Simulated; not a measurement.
# ReBr6K2, a composed functional: a self-consistent calculation at fixed positions

Program: an electronic-structure code (development build), plane waves with its own PAW datasets. The cell is strained, with displaced atoms. It was generated, and needn't be a real material.

## Input

Lengths are in Å, energies in eV and positions fractional. Keys for the starting density, mixing and convergence are left out.

```yaml
crystal:
  lattice:
    - [0.033478, 5.247621, 5.253324]
    - [5.30795, -0.007248, 5.29405]
    - [5.307254, 5.287651, -0.006552]
  atoms:
    - { symbol: Re, position: [0.007922, 0.989972, 9.0e-05] }
    - { symbol: Br, position: [0.75247, 0.229482, 0.255525] }
    - { symbol: Br, position: [0.240244, 0.774963, 0.24275] }
    - { symbol: Br, position: [0.235503, 0.760316, 0.750396] }
    - { symbol: Br, position: [0.768334, 0.235354, 0.76424] }
    - { symbol: Br, position: [0.251281, 0.242213, 0.753016] }
    - { symbol: Br, position: [0.758456, 0.762473, 0.242516] }
    - { symbol: K, position: [0.238486, 0.253815, 0.262749] }
    - { symbol: K, position: [0.75492, 0.757614, 0.736966] }
kpoints:
  mp_grid: { grid: [3, 3, 3], shift: [0.0, 0.0, 0.0] }
magnetization:
  spin_polarized: false
scf:
  occupations: { method: fermi_dirac }
  lower_state_search: "off"
hamiltonian:
  pseudopotentials: { kind: paw }
  xc: { exchange: r2scan, correlation: pbe }
basis:
  ecutwfc: 500
```

## Result

- Free energy: -30728.0793 eV per cell, -3414.2310 eV per atom (its zero depends on the PAW datasets)
- Energy extrapolated to zero smearing: -30727.9203 eV per cell
- Valence electrons: 75
- k-points at the start of the run: 14
- Spin: not polarised

Electrons near each atom are the smooth valence density's integral over a sphere (radii in Å: Re 1.40, Br 1.40, K 1.40). The spheres may overlap, only waves up to 11 Å⁻¹ are summed, and the values aren't ionic charges.

| Atom | Electrons |
|---|---|
| Re 1 | 13.34 |
| Br 2 | 6.12 |
| Br 3 | 6.15 |
| Br 4 | 6.13 |
| Br 5 | 6.15 |
| Br 6 | 6.11 |
| Br 7 | 6.14 |
| K 8 | 7.78 |
| K 9 | 7.78 |

Long-wave Fourier components of the smooth valence density, as the integral over the cell of the density times exp(-iG·r), in electrons:

| h k l | d, Å | Re | Im |
|---|---|---|---|
| 0 1 0 | 6.115 | 16.0 | 0.70 |
| 0 0 1 | 6.114 | 12.4 | -0.02 |
| 1 1 1 | 6.104 | 14.2 | 0.08 |
| 1 0 0 | 6.053 | 15.2 | -0.60 |
| 0 1 1 | 5.291 | 8.44 | 0.53 |
| 1 1 0 | 5.277 | 8.44 | 0.97 |
| 1 0 1 | 5.271 | 8.59 | -0.37 |
| 1 2 1 | 3.748 | 13.6 | -1.03 |
| 0 1 -1 | 3.746 | 13.7 | 0.91 |
| 1 1 2 | 3.746 | 13.6 | 0.39 |
| 1 0 -1 | 3.724 | 13.5 | -0.39 |
| 1 -1 0 | 3.723 | 13.8 | -0.66 |
| 2 1 1 | 3.712 | 13.7 | 1.75 |
| 1 2 2 | 3.197 | 7.39 | 0.65 |

This state isn't known to be the ground state.
